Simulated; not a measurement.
# Ba2Y2AgTe6, r2SCAN: a self-consistent calculation at fixed positions

Program: an electronic-structure code (development build), plane waves with its own PAW datasets. The cell is a crystal's, with a point defect. It was generated, and needn't be a real material.

## Input

Lengths are in Å, energies in eV and positions fractional. Keys for the starting density, mixing and convergence are left out.

```yaml
crystal:
  lattice:
    - [4.377582, 0.049087, 0.019385]
    - [2.107354, -7.340857, -0.049496]
    - [-0.049081, -0.090329, -10.938799]
  atoms:
    - { symbol: Ba, position: [0.756507, 0.484603, 0.754899] }
    - { symbol: Ba, position: [0.277249, 0.501033, 0.251413] }
    - { symbol: "Y", position: [0.024068, 0.006949, 0.016891] }
    - { symbol: "Y", position: [0.988701, 0.004199, 0.497883] }
    - { symbol: Ag, position: [0.48153, 0.067541, 0.739995] }
    - { symbol: Te, position: [0.355592, 0.280964, 0.95455] }
    - { symbol: Te, position: [0.649607, 0.715077, 0.456423] }
    - { symbol: Te, position: [0.640936, 0.725434, 0.048324] }
    - { symbol: Te, position: [0.356854, 0.286894, 0.549625] }
    - { symbol: Te, position: [0.085987, 0.840584, 0.749833] }
    - { symbol: Te, position: [0.900899, 0.163029, 0.244432] }
kpoints:
  mp_grid: { grid: [4, 3, 2], shift: [0.5, 0.5, 0.5] }
magnetization:
  spin_polarized: false
scf:
  occupations: { method: fermi_dirac }
  lower_state_search: "off"
hamiltonian:
  pseudopotentials: { kind: paw }
  xc: r2scan
basis:
  ecutwfc: 500
```

## Result

- Free energy: -69237.4530 eV per cell, -6294.3139 eV per atom (its zero depends on the PAW datasets)
- Energy extrapolated to zero smearing: -69237.3833 eV per cell
- Valence electrons: 157
- k-points at the start of the run: 12
- Spin: not polarised

Electrons near each atom are the smooth valence density's integral over a sphere (radii in Å: Ba 1.40, Y 1.40, Ag 1.40, Te 1.40). The spheres may overlap, only waves up to 11 Å⁻¹ are summed, and the values aren't ionic charges.

| Atom | Electrons |
|---|---|
| Ba 1 | 7.37 |
| Ba 2 | 7.37 |
| Y 3 | 8.86 |
| Y 4 | 8.79 |
| Ag 5 | 18.18 |
| Te 6 | 14.26 |
| Te 7 | 14.21 |
| Te 8 | 14.23 |
| Te 9 | 14.28 |
| Te 10 | 14.27 |
| Te 11 | 14.32 |

Long-wave Fourier components of the smooth valence density, as its integral over the cell times exp(-iG·r), in electrons:

| h k l | d, Å | Re | Im |
|---|---|---|---|
| 0 0 1 | 10.937 | -0.49 | 17.3 |
| 0 1 0 | 7.363 | 22.5 | -8.61 |
| 0 1 1 | 6.154 | 0.30 | 14.1 |
| 0 1 -1 | 6.063 | 0.48 | -14.7 |
| 0 0 2 | 5.469 | 4.22 | -5.31 |
| 0 1 2 | 4.425 | -10.6 | 2.94 |
| 0 1 -2 | 4.357 | -8.06 | 10.9 |
| 1 0 0 | 4.221 | -11.4 | -1.20 |
| 1 1 0 | 4.170 | -8.74 | 4.58 |
| 1 0 -1 | 3.955 | -14.1 | 12.5 |
| 1 0 1 | 3.921 | 15.6 | -15.5 |
| 1 1 -1 | 3.901 | 15.1 | 13.3 |
| 1 1 1 | 3.892 | -13.8 | -17.9 |
| 0 2 0 | 3.682 | -19.0 | -9.56 |

This state isn't known to be the ground state.
